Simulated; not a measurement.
# Hg16Lu16, r2SCAN: a self-consistent calculation at fixed positions

Program: an electronic-structure code (development build), plane waves with its own PAW datasets. The cell is strained, with displaced atoms. It was generated, and needn't be a real material.

## Input

Lengths are in Å, energies in eV and positions fractional. Keys for the starting density, mixing and convergence are left out.

```yaml
crystal:
  lattice:
    - [7.215208, 3.616573, 0.000332]
    - [-7.205047, 10.829396, -0.014994]
    - [0.003997, -0.007331, 7.210404]
  atoms:
    - { symbol: Hg, position: [0.002864, 0.000516, 0.007388] }
    - { symbol: Hg, position: [0.002127, 0.99625, 0.499754] }
    - { symbol: Hg, position: [0.255603, 0.25308, 0.001665] }
    - { symbol: Hg, position: [0.255597, 0.250321, 0.506254] }
    - { symbol: Hg, position: [0.496267, 0.498552, 0.997267] }
    - { symbol: Hg, position: [0.496928, 0.499632, 0.493826] }
    - { symbol: Hg, position: [0.747991, 0.747963, 0.003394] }
    - { symbol: Hg, position: [0.748295, 0.746914, 0.495928] }
    - { symbol: Hg, position: [0.60862, 0.126882, 0.990299] }
    - { symbol: Hg, position: [0.623585, 0.12486, 0.501833] }
    - { symbol: Hg, position: [0.880163, 0.375186, 0.013552] }
    - { symbol: Hg, position: [0.875245, 0.379879, 0.489213] }
    - { symbol: Hg, position: [0.120106, 0.619272, 0.994125] }
    - { symbol: Hg, position: [0.119068, 0.619215, 0.489515] }
    - { symbol: Hg, position: [0.380314, 0.872726, 0.002498] }
    - { symbol: Hg, position: [0.362277, 0.875989, 0.497288] }
    - { symbol: Lu, position: [0.308997, 0.062112, 0.251184] }
    - { symbol: Lu, position: [0.313463, 0.063656, 0.749236] }
    - { symbol: Lu, position: [0.565756, 0.312989, 0.255053] }
    - { symbol: Lu, position: [0.553916, 0.314801, 0.761176] }
    - { symbol: Lu, position: [0.810854, 0.565652, 0.24857] }
    - { symbol: Lu, position: [0.820872, 0.565505, 0.739384] }
    - { symbol: Lu, position: [0.061177, 0.811432, 0.260104] }
    - { symbol: Lu, position: [0.071494, 0.807565, 0.748491] }
    - { symbol: Lu, position: [0.940565, 0.189587, 0.248901] }
    - { symbol: Lu, position: [0.937981, 0.189826, 0.754226] }
    - { symbol: Lu, position: [0.189964, 0.438552, 0.246077] }
    - { symbol: Lu, position: [0.181468, 0.437002, 0.743497] }
    - { symbol: Lu, position: [0.430134, 0.688307, 0.261332] }
    - { symbol: Lu, position: [0.441073, 0.688538, 0.753677] }
    - { symbol: Lu, position: [0.696329, 0.941814, 0.240823] }
    - { symbol: Lu, position: [0.688025, 0.938912, 0.757162] }
kpoints:
  mp_grid: { grid: [3, 2, 3], shift: [0.0, 0.0, 0.5] }
magnetization:
  spin_polarized: false
scf:
  occupations: { method: fermi_dirac }
  lower_state_search: "off"
hamiltonian:
  pseudopotentials: { kind: paw }
  xc: r2scan
basis:
  ecutwfc: 500
```

## Result

- Free energy: -457160.9877 eV per cell, -14286.2809 eV per atom (its zero depends on the PAW datasets)
- Energy extrapolated to zero smearing: -457160.6903 eV per cell
- Valence electrons: 720
- k-points at the start of the run: 10
- Spin: not polarised

Electrons near each atom are the smooth valence density's integral over a sphere (radii in Å: Hg 1.40, Lu 1.40). The spheres may overlap, only waves up to 11 Å⁻¹ are summed, and the values aren't ionic charges.

| Atom | Electrons |
|---|---|
| Hg 1 | 18.79 |
| Hg 2 | 18.78 |
| Hg 3 | 18.79 |
| Hg 4 | 18.79 |
| Hg 5 | 18.77 |
| Hg 6 | 18.78 |
| Hg 7 | 18.77 |
| Hg 8 | 18.78 |
| Hg 9 | 18.79 |
| Hg 10 | 18.77 |
| Hg 11 | 18.78 |
| Hg 12 | 18.78 |
| Hg 13 | 18.79 |
| Hg 14 | 18.82 |
| Hg 15 | 18.78 |
| Hg 16 | 18.78 |
| Lu 17 | 22.78 |
| Lu 18 | 22.78 |
| Lu 19 | 22.78 |
| Lu 20 | 22.78 |
| Lu 21 | 22.80 |
| Lu 22 | 22.78 |
| Lu 23 | 22.79 |
| Lu 24 | 22.77 |
| Lu 25 | 22.76 |
| Lu 26 | 22.74 |
| Lu 27 | 22.80 |
| Lu 28 | 22.78 |
| Lu 29 | 22.78 |
| Lu 30 | 22.76 |
| Lu 31 | 22.76 |
| Lu 32 | 22.75 |

Long-wave Fourier components of the smooth valence density, as its integral over the cell times exp(-iG·r), in electrons:

| h k l | d, Å | Re | Im |
|---|---|---|---|
| 0 1 0 | 12.910 | -3.71 | -0.05 |
| 1 0 0 | 8.011 | 1.55 | -5.59 |
| 1 -1 0 | 7.213 | -1.22 | -4.16 |
| 0 0 1 | 7.210 | -0.77 | -4.22 |
| 1 1 0 | 6.462 | -5.02 | 3.12 |
| 0 2 0 | 6.455 | 1.04 | -1.26 |
| 0 1 -1 | 6.301 | 2.09 | -5.80 |
| 0 1 1 | 6.289 | 3.60 | -2.70 |
| 1 0 -1 | 5.360 | -7.27 | 7.03 |
| 1 0 1 | 5.359 | -1.30 | -1.90 |
| 1 -2 0 | 5.356 | 1.11 | -0.16 |
| 1 -1 1 | 5.102 | 0.34 | 4.61 |
| 1 -1 -1 | 5.096 | 0.56 | 7.64 |
| 1 1 -1 | 4.816 | -0.81 | 7.42 |

This state isn't known to be the ground state.
